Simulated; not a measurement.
# Mn2Sb2S4Cl2, a composed functional: a self-consistent calculation at fixed positions

Program: an electronic-structure code (development build), plane waves with its own PAW datasets. The cell is a known structure type with other elements put in, then strained and with its atoms displaced. It was generated, and needn't be a real material.

## Input

Lengths are in Å, energies in eV and positions fractional. Keys for the starting density, mixing and convergence are left out.

```yaml
crystal:
  lattice:
    - [0.000902, 3.781203, 0.008007]
    - [6.253563, -1.889118, 0.009094]
    - [0.145339, -0.019888, -9.461932]
  atoms:
    - { symbol: Mn, position: [0.932535, 0.01023, 0.52627] }
    - { symbol: Sb, position: [0.316057, 0.584884, 0.830586] }
    - { symbol: Sb, position: [0.677133, 0.432335, 0.176224] }
    - { symbol: S, position: [0.859271, 0.897423, 0.767465] }
    - { symbol: S, position: [0.032028, 0.143267, 0.249653] }
    - { symbol: Cl, position: [0.26098, 0.734272, 0.409486] }
    - { symbol: Cl, position: [0.617653, 0.291895, 0.552782] }
    - { symbol: S, position: [0.434457, 0.742189, 0.039197] }
    - { symbol: S, position: [0.64361, 0.313609, 0.980581] }
    - { symbol: Mn, position: [0.014272, 0.016441, 0.013048] }
kpoints:
  mp_grid: { grid: [3, 2, 1], shift: [0, 0, 0] }
magnetization:
  spin_polarized: false
scf:
  occupations: { method: fermi_dirac }
hamiltonian:
  pseudopotentials: { kind: paw }
  xc:
    exchange: hjs_pbesol
    correlation: pbesol
    exx: { coeff: 0.15, omega: 0.252 }
basis:
  ecutwfc: 420
```

## Result

The hybrid ran on the mesh above. Its free energy and density were then corrected to a 5×3×2 mesh, by adding the change that a PBEsol run showed between the two meshes.

- Free energy: -26271.1428 eV per cell, -2627.1143 eV per atom (its zero depends on the PAW datasets)
- Valence electrons: 98
- k-points at the start of the run: 4
- Spin: not polarised

Electrons near each atom are the smooth valence density's integral over a sphere (radii in Å: Mn 1.40, Sb 1.40, S 1.32, Cl 1.28). The spheres may overlap, only waves up to 11 Å⁻¹ are summed, and the values aren't ionic charges.

| Atom | Electrons |
|---|---|
| Mn 1 | 13.92 |
| Sb 2 | 13.11 |
| Sb 3 | 13.39 |
| S 4 | 5.29 |
| S 5 | 5.23 |
| Cl 6 | 6.12 |
| Cl 7 | 6.14 |
| S 8 | 5.52 |
| S 9 | 5.78 |
| Mn 10 | 14.28 |

Long-wave Fourier components of the smooth valence density, as its integral over the cell times exp(-iG·r), in electrons:

| h k l | d, Å | Re | Im |
|---|---|---|---|
| 0 0 1 | 9.462 | 12.8 | -1.26 |
| 0 1 0 | 6.253 | 6.94 | -1.33 |
| 0 1 1 | 5.249 | -19.1 | 3.49 |
| 0 1 -1 | 5.186 | 0.20 | -1.13 |
| 0 0 2 | 4.731 | 17.2 | -4.13 |
| 0 1 2 | 3.797 | 11.9 | -8.04 |
| 0 1 -2 | 3.749 | 38.2 | 2.03 |
| 1 0 0 | 3.620 | 9.98 | 5.34 |
| 1 -1 0 | 3.619 | 17.3 | 5.41 |
| 1 -1 -1 | 3.389 | 18.1 | -3.19 |
| 1 0 -1 | 3.381 | -12.0 | -3.21 |
| 1 0 1 | 3.381 | 3.86 | -3.76 |
| 1 -1 1 | 3.371 | -9.93 | 0.11 |
| 0 0 3 | 3.154 | -14.7 | 2.33 |

This state isn't known to be the ground state.
